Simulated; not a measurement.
# O6KBaMoCo, PBEsol: a self-consistent calculation at fixed positions

Program: an electronic-structure code (development build), plane waves with its own PAW datasets. The cell is a crystal's, with a point defect. It was generated, and needn't be a real material.

## Input

Lengths are in Å, energies in eV and positions fractional. Keys for the starting density, mixing and convergence are left out.

```yaml
crystal:
  lattice:
    - [-0.076131, 4.13428, 4.113305]
    - [4.067861, 0.006491, 4.030684]
    - [4.102438, 4.086235, -0.028086]
  atoms:
    - { symbol: O, position: [0.735765, 0.262523, 0.266117] }
    - { symbol: O, position: [0.260609, 0.738394, 0.271479] }
    - { symbol: O, position: [0.260914, 0.735245, 0.745441] }
    - { symbol: O, position: [0.735691, 0.261258, 0.741975] }
    - { symbol: O, position: [0.254364, 0.265127, 0.742968] }
    - { symbol: O, position: [0.736071, 0.742025, 0.254967] }
    - { symbol: K, position: [0.258844, 0.245877, 0.244845] }
    - { symbol: Ba, position: [0.744839, 0.753686, 0.747401] }
    - { symbol: Mo, position: [0.491024, 0.500244, 0.500281] }
    - { symbol: Co, position: [0.999703, 0.999999, 0.000763] }
kpoints:
  mp_grid: { grid: [4, 4, 4], shift: [0.0, 0.5, 0.5] }
magnetization:
  spin_polarized: false
scf:
  occupations: { method: fermi_dirac, width: 0.044 }
  lower_state_search: "off"
hamiltonian:
  pseudopotentials: { kind: paw }
  xc: pbesol
total_charge: 1
basis:
  ecutwfc: 420
```

## Result

- Free energy: -20744.6180 eV per cell, -2074.4618 eV per atom (its zero depends on the PAW datasets)
- Energy extrapolated to zero smearing: -20744.5765 eV per cell
- Valence electrons: 85
- k-points at the start of the run: 32
- Spin: not polarised

Electrons near each atom are the smooth valence density's integral over a sphere (radii in Å: O 0.95, K 1.40, Ba 1.40, Mo 1.40, Co 1.39). The spheres may overlap, only waves up to 11 Å⁻¹ are summed, and the values aren't ionic charges.

| Atom | Electrons |
|---|---|
| O 1 | 5.54 |
| O 2 | 5.57 |
| O 3 | 5.52 |
| O 4 | 5.51 |
| O 5 | 5.56 |
| O 6 | 5.52 |
| K 7 | 7.85 |
| Ba 8 | 7.32 |
| Mo 9 | 13.33 |
| Co 10 | 16.14 |

Long-wave Fourier components of the smooth valence density, as its integral over the cell times exp(-iG·r), in electrons:

| h k l | d, Å | Re | Im |
|---|---|---|---|
| 1 0 0 | 4.820 | 1.26 | -1.24 |
| 0 0 1 | 4.745 | 2.19 | -0.68 |
| 1 1 1 | 4.703 | 1.51 | 0.18 |
| 0 1 0 | 4.692 | 2.04 | -0.70 |
| 0 1 1 | 4.122 | 22.2 | -0.72 |
| 1 0 1 | 4.107 | 22.2 | 0.80 |
| 1 1 0 | 4.085 | 22.1 | 0.93 |
| 1 0 -1 | 2.941 | 19.1 | -0.02 |
| 1 -1 0 | 2.924 | 19.1 | 0.57 |
| 2 1 1 | 2.915 | 19.0 | 0.43 |
| 1 1 2 | 2.895 | 18.9 | 1.87 |
| 0 1 -1 | 2.877 | 18.8 | 0.15 |
| 1 2 1 | 2.863 | 18.7 | 0.42 |
| 1 -1 -1 | 2.511 | 6.87 | 1.57 |

This state isn't known to be the ground state.
